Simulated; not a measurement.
# Pr2Bi2, r2SCAN: a self-consistent calculation at fixed positions

Program: an electronic-structure code (development build), plane waves with its own PAW datasets. The cell matches entry 9008699 of the Crystallography Open Database, at 1.018 times its volume per atom.

## Input

Lengths are in Å, energies in eV and positions fractional. Keys for the starting density, mixing and convergence are left out.

```yaml
crystal:
  lattice:
    - [3.24332706, 3.24332706, 6.48665413]
    - [-3.24332706, 3.24332706, 0.0]
    - [3.24332706, 3.24332706, 0.0]
  atoms:
    - { symbol: Pr, position: [0.0, 0.0, 0.0], spin: 2.0 }
    - { symbol: Pr, position: [0.5, 0.5, 0.0], spin: -2.0 }
    - { symbol: Bi, position: [0.0, 0.5, 0.5] }
    - { symbol: Bi, position: [0.5, 0.0, 0.5] }
kpoints:
  mp_grid: { grid: [3, 4, 5], shift: [0.5, 0.0, 0.5] }
magnetization:
  spin_polarized: true
scf:
  occupations: { method: fermi_dirac, width: 0.042 }
hamiltonian:
  pseudopotentials: { kind: paw }
  xc: r2scan
basis:
  ecutwfc: 500
```

## Result

- Free energy: -38724.2919 eV per cell, -9681.0730 eV per atom (its zero depends on the PAW datasets)
- Energy extrapolated to zero smearing: -38724.2863 eV per cell
- Valence electrons: 56
- k-points at the start of the run: 31 (the crystal's symmetry wasn't imposed)
- Spin: collinear
- Total spin moment of the cell: about 0.0 μB

Electrons near each atom are the smooth valence density's integral over a sphere (radii in Å: Pr 1.40, Bi 1.40). The spheres may overlap, only waves up to 11 Å⁻¹ are summed, and the values aren't ionic charges. The spin moments are the program's own, from other spheres that don't overlap.

| Atom | Electrons | Spin moment, μB |
|---|---|---|
| Pr 1 | 10.36 | 2.14 |
| Pr 2 | 10.36 | -2.14 |
| Bi 3 | 13.10 | -0.03 |
| Bi 4 | 13.10 | 0.03 |

Long-wave Fourier components of the smooth valence density, as its integral over the cell times exp(-iG·r), in electrons:

| h k l | d, Å | Re | Im |
|---|---|---|---|
| 0 0 1 | 3.745 | -5.12 | 0.00 |
| 1 1 0 | 3.745 | -5.14 | 0.00 |
| 1 -1 0 | 3.745 | -5.11 | 0.00 |
| 2 0 1 | 3.745 | -5.13 | 0.00 |
| 2 0 0 | 3.243 | 29.6 | 0.00 |
| 1 1 1 | 3.243 | 29.6 | 0.00 |
| 1 -1 1 | 3.243 | 29.6 | 0.00 |
| 1 1 -1 | 2.293 | 18.0 | 0.00 |
| 1 -1 -1 | 2.293 | 18.0 | 0.00 |
| 3 1 1 | 2.293 | 18.0 | 0.00 |
| 3 -1 1 | 2.293 | 18.0 | 0.00 |
| 2 0 2 | 2.293 | 18.0 | 0.00 |
| 0 2 0 | 2.293 | 18.0 | 0.00 |
| 4 0 1 | 1.956 | -3.49 | 0.00 |

This state isn't known to be the ground state. An open f shell has many self-consistent states, and a run often ends in a higher one.
